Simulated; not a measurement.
# Br4Se4, PBE: a self-consistent calculation at fixed positions

Program: an electronic-structure code (development build), plane waves with its own PAW datasets. The cell matches entry 7222752 of the Crystallography Open Database, at 1.016 times its volume per atom.

## Input

Lengths are in Å, energies in eV and positions fractional. Keys for the starting density, mixing and convergence are left out.

```yaml
crystal:
  lattice:
    - [-14.142877, 0.0, 0.0]
    - [0.0, -3.389707, 2.668439]
    - [0.0, 3.389707, 2.668439]
  atoms:
    - { symbol: Br, position: [0.83361, 0.9389, 0.0611] }
    - { symbol: Br, position: [0.16639, 0.0611, 0.9389] }
    - { symbol: Br, position: [0.66639, 0.4389, 0.5611] }
    - { symbol: Br, position: [0.33361, 0.5611, 0.4389] }
    - { symbol: Se, position: [0.94816, 0.1849, 0.4403] }
    - { symbol: Se, position: [0.05184, 0.4403, 0.1849] }
    - { symbol: Se, position: [0.55184, 0.6849, 0.9403] }
    - { symbol: Se, position: [0.44816, 0.9403, 0.6849] }
kpoints:
  mp_grid: { grid: [2, 4, 4], shift: [0.0, 0.0, 0.0] }
magnetization:
  spin_polarized: false
scf:
  occupations: { method: fermi_dirac }
  lower_state_search: "off"
hamiltonian:
  pseudopotentials: { kind: paw }
  xc: pbe
basis:
  ecutwfc: 420
```

## Result

- Free energy: -33009.6042 eV per cell, -4126.2005 eV per atom (its zero depends on the PAW datasets)
- Energy extrapolated to zero smearing: -33009.6041 eV per cell
- Valence electrons: 92
- k-points at the start of the run: 14
- Spin: not polarised

Electrons near each atom are the smooth valence density's integral over a sphere (radii in Å: Br 1.40, Se 1.40). The spheres may overlap, only waves up to 11 Å⁻¹ are summed, and the values aren't ionic charges.

| Atom | Electrons |
|---|---|
| Br 1 | 6.03 |
| Br 2 | 6.03 |
| Br 3 | 6.03 |
| Br 4 | 6.03 |
| Se 5 | 14.96 |
| Se 6 | 14.96 |
| Se 7 | 14.96 |
| Se 8 | 14.96 |

Long-wave Fourier components of the smooth valence density, as its integral over the cell times exp(-iG·r), in electrons:

| h k l | d, Å | Re | Im |
|---|---|---|---|
| 2 0 0 | 7.071 | 34.8 | 0.00 |
| 1 0 1 | 4.020 | -4.89 | -30.5 |
| 1 0 -1 | 4.020 | -4.89 | 30.5 |
| 1 1 0 | 4.020 | -4.89 | -30.5 |
| 1 -1 0 | 4.020 | -4.89 | 30.5 |
| 2 0 1 | 3.607 | -3.14 | -19.0 |
| 2 0 -1 | 3.607 | 3.14 | -19.0 |
| 2 1 0 | 3.607 | 3.14 | 19.0 |
| 2 -1 0 | 3.607 | -3.14 | 19.0 |
| 4 0 0 | 3.536 | 5.13 | 0.00 |
| 0 1 -1 | 3.390 | 8.25 | 0.00 |
| 1 1 -1 | 3.296 | -22.4 | 0.00 |
| 1 -1 1 | 3.296 | 22.4 | 0.00 |
| 3 0 1 | 3.133 | -17.8 | -15.9 |

This state isn't known to be the ground state.
